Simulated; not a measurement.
# Bi4La2AuIr, PBE: a self-consistent calculation at fixed positions

Program: an electronic-structure code (development build), plane waves with its own PAW datasets. The cell is a crystal's, with a point defect. It was generated, and needn't be a real material.

## Input

Lengths are in Å, energies in eV and positions fractional. Keys for the starting density, mixing and convergence are left out.

```yaml
crystal:
  lattice:
    - [4.62105, -0.013173, 0.026687]
    - [-0.013173, 4.671676, 0.036842]
    - [0.057357, 0.079183, 9.806848]
  atoms:
    - { symbol: Bi, position: [0.259467, 0.294535, 0.807495] }
    - { symbol: Bi, position: [0.784222, 0.757209, 0.155986] }
    - { symbol: La, position: [0.701075, 0.735171, 0.757767] }
    - { symbol: La, position: [0.264843, 0.286231, 0.233779] }
    - { symbol: Bi, position: [0.762668, 0.259373, 0.508853] }
    - { symbol: Bi, position: [0.295848, 0.723351, 0.491016] }
    - { symbol: Au, position: [0.754595, 0.234395, 0.981768] }
    - { symbol: Ir, position: [0.246365, 0.799568, 0.982565] }
kpoints:
  mp_grid: { grid: [4, 4, 2], shift: [0.5, 0.0, 0.5] }
magnetization:
  spin_polarized: false
scf:
  occupations: { method: fermi_dirac }
hamiltonian:
  pseudopotentials: { kind: paw }
  xc: pbe
basis:
  ecutwfc: 420
```

## Result

- Free energy: -87174.2664 eV per cell, -10896.7833 eV per atom (its zero depends on the PAW datasets)
- Energy extrapolated to zero smearing: -87174.1780 eV per cell
- Valence electrons: 118
- k-points at the start of the run: 16
- Spin: not polarised

Electrons near each atom are the smooth valence density's integral over a sphere (radii in Å: Bi 1.40, La 1.40, Au 1.40, Ir 1.40). The spheres may overlap, only waves up to 11 Å⁻¹ are summed, and the values aren't ionic charges.

| Atom | Electrons |
|---|---|
| Bi 1 | 12.98 |
| Bi 2 | 12.97 |
| La 3 | 8.34 |
| La 4 | 8.22 |
| Bi 5 | 12.90 |
| Bi 6 | 12.91 |
| Au 7 | 17.91 |
| Ir 8 | 15.88 |

Long-wave Fourier components of the smooth valence density, as its integral over the cell times exp(-iG·r), in electrons:

| h k l | d, Å | Re | Im |
|---|---|---|---|
| 0 0 1 | 9.805 | 20.3 | 5.34 |
| 0 0 2 | 4.903 | 24.4 | 2.83 |
| 0 1 0 | 4.671 | -1.72 | -1.89 |
| 1 0 0 | 4.621 | -2.58 | 1.76 |
| 0 1 1 | 4.244 | 14.2 | -1.86 |
| 1 0 1 | 4.199 | 8.48 | -0.46 |
| 0 1 -1 | 4.191 | -0.60 | 1.40 |
| 1 0 -1 | 4.161 | -1.07 | 6.51 |
| 0 1 2 | 3.409 | 16.9 | -0.37 |
| 1 0 2 | 3.382 | 14.2 | 3.12 |
| 0 1 -2 | 3.355 | -5.21 | 1.42 |
| 1 0 -2 | 3.343 | -13.3 | 7.75 |
| 1 -1 0 | 3.295 | -13.3 | 4.10 |
| 1 1 0 | 3.276 | 15.2 | 0.26 |

This state isn't known to be the ground state.
